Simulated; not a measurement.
# GdCuB3, PBE: a self-consistent calculation at fixed positions

Program: an electronic-structure code (development build), plane waves with its own PAW datasets. The cell is a known structure type with other elements put in, at an estimated volume. It was generated, and needn't be a real material.

## Input

Lengths are in Å, energies in eV and positions fractional. Keys for the starting density, mixing and convergence are left out.

```yaml
crystal:
  lattice:
    - [0.0, 3.558652, 0.0]
    - [3.558652, 0.0, 0.0]
    - [1.779326, 1.779326, -4.549917]
  atoms:
    - { symbol: Gd, position: [0.11609, 0.11609, 0.76782] }
    - { symbol: Cu, position: [0.5141, 0.5141, 0.9718] }
    - { symbol: B, position: [0.86627, 0.36627, 0.26746] }
    - { symbol: B, position: [0.36627, 0.86627, 0.26746] }
    - { symbol: B, position: [0.7359, 0.7359, 0.5282] }
kpoints:
  mp_grid: { grid: [5, 5, 4], shift: [0.0, 0.0, 0.5] }
magnetization:
  spin_polarized: false
scf:
  occupations: { method: methfessel_paxton, width: 0.0153 }
  lower_state_search: "off"
hamiltonian:
  pseudopotentials: { kind: paw }
  xc: pbe
basis:
  ecutwfc: 420
```

## Result

- Free energy: -16416.4851 eV per cell, -3283.2970 eV per atom (its zero depends on the PAW datasets)
- Energy extrapolated to zero smearing: -16416.4850 eV per cell
- Valence electrons: 46
- k-points at the start of the run: 30
- Spin: not polarised

Electrons near each atom are the smooth valence density's integral over a sphere (radii in Å: Gd 1.40, Cu 1.40, B 1.15). The spheres may overlap, only waves up to 11 Å⁻¹ are summed, and the values aren't ionic charges.

| Atom | Electrons |
|---|---|
| Gd 1 | 16.06 |
| Cu 2 | 19.28 |
| B 3 | 2.52 |
| B 4 | 2.52 |
| B 5 | 2.74 |

Long-wave Fourier components of the smooth valence density, as its integral over the cell times exp(-iG·r), in electrons:

| h k l | d, Å | Re | Im |
|---|---|---|---|
| 0 0 1 | 4.550 | 15.5 | 13.0 |
| 0 1 0 | 3.314 | -6.77 | -4.68 |
| 0 1 1 | 3.314 | -6.77 | 4.68 |
| 1 0 0 | 3.314 | -6.77 | -4.68 |
| 1 0 1 | 3.314 | -6.77 | 4.68 |
| 1 1 1 | 2.516 | 21.1 | 0.00 |
| 1 -1 0 | 2.516 | 21.1 | 0.00 |
| 0 1 2 | 2.308 | -16.5 | 3.93 |
| 0 1 -1 | 2.308 | -16.5 | -3.93 |
| 1 0 2 | 2.308 | -16.5 | 3.93 |
| 1 0 -1 | 2.308 | -16.5 | -3.93 |
| 0 0 2 | 2.275 | 3.41 | 5.97 |
| 1 1 0 | 2.202 | 12.3 | -11.0 |
| 1 1 2 | 2.202 | 12.3 | 11.0 |

A later search on this cell and these settings reached a state 1.5 meV per atom lower, so the state above isn't the ground state.
